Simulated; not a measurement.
# DyO6C3H3, a composed functional: a self-consistent calculation at fixed positions

Program: an electronic-structure code (development build), plane waves with its own PAW datasets. The cell is a crystal's, with a point defect. It was generated, and needn't be a real material.

## Input

Lengths are in Å, energies in eV and positions fractional. Keys for the starting density, mixing and convergence are left out.

```yaml
crystal:
  lattice:
    - [5.369404, 3.217931, 1.40846]
    - [-5.13404, 2.908407, 1.185144]
    - [-0.150374, -6.13158, 1.308707]
  atoms:
    - { symbol: Dy, position: [0.085977, 0.08331, 0.083509] }
    - { symbol: O, position: [0.197819, 0.181176, 0.802066] }
    - { symbol: O, position: [0.747619, 0.166737, 0.144754] }
    - { symbol: O, position: [0.151732, 0.755457, 0.142871] }
    - { symbol: O, position: [0.446635, 0.472571, 0.703856] }
    - { symbol: O, position: [0.741806, 0.503272, 0.480977] }
    - { symbol: O, position: [0.44057, 0.6874, 0.438448] }
    - { symbol: C, position: [0.463136, 0.454616, 0.93509] }
    - { symbol: H, position: [0.923418, 0.468103, 0.459466] }
    - { symbol: C, position: [0.46436, 0.938126, 0.470514] }
    - { symbol: H, position: [0.704628, 0.701724, 0.191971] }
    - { symbol: H, position: [0.248872, 0.721514, 0.704466] }
    - { symbol: C, position: [0.691876, 0.219274, 0.700309] }
kpoints:
  mp_grid: { grid: [5, 5, 5], shift: [0.5, 0.5, 0.5] }
magnetization:
  spin_polarized: false
scf:
  occupations: { method: fermi_dirac }
  lower_state_search: standard
hamiltonian:
  pseudopotentials: { kind: paw }
  xc: { exchange: r2scan, correlation: pbe }
basis:
  ecutwfc: 500
```

## Result

- Free energy: -14808.2144 eV per cell, -1139.0934 eV per atom (its zero depends on the PAW datasets)
- Energy extrapolated to zero smearing: -14808.0857 eV per cell
- Valence electrons: 71
- k-points at the start of the run: 63
- Spin: not polarised

Electrons near each atom are the smooth valence density's integral over a sphere (radii in Å: Dy 1.40, O 0.95, C 1.06, H 0.66). The spheres may overlap, only waves up to 11 Å⁻¹ are summed, and the values aren't ionic charges.

| Atom | Electrons |
|---|---|
| Dy 1 | 17.64 |
| O 2 | 6.05 |
| O 3 | 5.45 |
| O 4 | 5.77 |
| O 5 | 5.77 |
| O 6 | 5.52 |
| O 7 | 5.88 |
| C 8 | 5.27 |
| H 9 | 0.69 |
| C 10 | 6.06 |
| H 11 | 1.05 |
| H 12 | 0.40 |
| C 13 | 4.68 |

Long-wave Fourier components of the smooth valence density, as its integral over the cell times exp(-iG·r), in electrons:

| h k l | d, Å | Re | Im |
|---|---|---|---|
| 1 0 -1 | 5.427 | 19.2 | 0.29 |
| 1 -1 0 | 5.241 | 14.8 | -0.88 |
| 0 1 -1 | 5.156 | 11.2 | -1.72 |
| 1 0 0 | 3.646 | 1.18 | -7.46 |
| 0 0 1 | 3.595 | 7.22 | -4.96 |
| 0 1 0 | 3.521 | 4.80 | -8.14 |
| 2 -1 -1 | 3.114 | -4.73 | -0.16 |
| 1 1 -2 | 3.061 | -1.20 | 0.97 |
| 1 -1 1 | 2.988 | 12.4 | 4.98 |
| 1 1 -1 | 2.966 | 12.7 | 6.58 |
| 1 -2 1 | 2.961 | 4.66 | 0.20 |
| 1 -1 -1 | 2.942 | 10.7 | -6.69 |
| 2 0 -2 | 2.713 | 20.6 | -1.01 |
| 2 0 -1 | 2.663 | 6.73 | -14.8 |

This state isn't known to be the ground state.
